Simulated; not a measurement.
# Ba2BiSbO6, PBE: a self-consistent calculation at fixed positions

Program: an electronic-structure code (development build), plane waves with its own PAW datasets. The cell is strained, with displaced atoms. It was generated, and needn't be a real material.

## Input

Lengths are in Å, energies in eV and positions fractional. Keys for the starting density, mixing and convergence are left out.

```yaml
crystal:
  lattice:
    - [-0.000399, 5.875528, -0.132716]
    - [2.891298, -3.03177, 4.376098]
    - [2.939436, 3.031368, -4.388721]
  atoms:
    - { symbol: Ba, position: [0.224932, 0.736652, 0.249358] }
    - { symbol: Ba, position: [0.762046, 0.244003, 0.75999] }
    - { symbol: Bi, position: [0.961042, 0.997602, 0.048091] }
    - { symbol: Sb, position: [0.511946, 0.509231, 0.510033] }
    - { symbol: O, position: [0.295758, 0.3282, 0.76961] }
    - { symbol: O, position: [0.74005, 0.69989, 0.236754] }
    - { symbol: O, position: [0.228551, 0.25396, 0.311141] }
    - { symbol: O, position: [0.284553, 0.781164, 0.718218] }
    - { symbol: O, position: [0.73565, 0.745503, 0.711895] }
    - { symbol: O, position: [0.692558, 0.282389, 0.328694] }
kpoints:
  mp_grid: { grid: [4, 4, 4], shift: [0.0, 0.5, 0.0] }
magnetization:
  spin_polarized: false
scf:
  occupations: { method: fermi_dirac, width: 0.0504 }
  lower_state_search: "off"
hamiltonian:
  pseudopotentials: { kind: paw }
  xc: pbe
basis:
  ecutwfc: 420
```

## Result

- Free energy: -34186.9845 eV per cell, -3418.6985 eV per atom (its zero depends on the PAW datasets)
- Energy extrapolated to zero smearing: -34186.9845 eV per cell
- Valence electrons: 86
- k-points at the start of the run: 32
- Spin: not polarised

Electrons near each atom are the smooth valence density's integral over a sphere (radii in Å: Ba 1.40, Bi 1.40, Sb 1.40, O 0.95). The spheres may overlap, only waves up to 11 Å⁻¹ are summed, and the values aren't ionic charges.

| Atom | Electrons |
|---|---|
| Ba 1 | 7.40 |
| Ba 2 | 7.40 |
| Bi 3 | 12.84 |
| Sb 4 | 15.03 |
| O 5 | 5.74 |
| O 6 | 5.76 |
| O 7 | 5.73 |
| O 8 | 5.67 |
| O 9 | 5.88 |
| O 10 | 5.94 |

Long-wave Fourier components of the smooth valence density, as the integral over the cell of the density times exp(-iG·r), in electrons:

| h k l | d, Å | Re | Im |
|---|---|---|---|
| 1 -1 1 | 4.957 | -5.67 | 0.29 |
| 0 0 1 | 4.848 | -6.43 | -1.69 |
| 0 1 0 | 4.813 | -5.32 | 1.17 |
| 1 0 0 | 4.756 | -4.05 | 3.52 |
| 0 1 -1 | 4.313 | 19.7 | 3.20 |
| 1 -1 0 | 4.138 | 20.9 | 0.58 |
| 1 0 1 | 4.136 | 20.6 | -4.74 |
| 1 -1 2 | 3.042 | 14.6 | -4.06 |
| 1 -2 1 | 3.025 | 15.8 | -4.55 |
| 1 0 -1 | 2.948 | 14.1 | 5.19 |
| 2 -1 1 | 2.936 | 14.1 | -4.47 |
| 1 1 0 | 2.932 | 14.6 | 0.88 |
| 0 1 1 | 2.915 | 13.7 | -0.40 |
| 1 -2 2 | 2.629 | 1.42 | -1.10 |

This state isn't known to be the ground state.
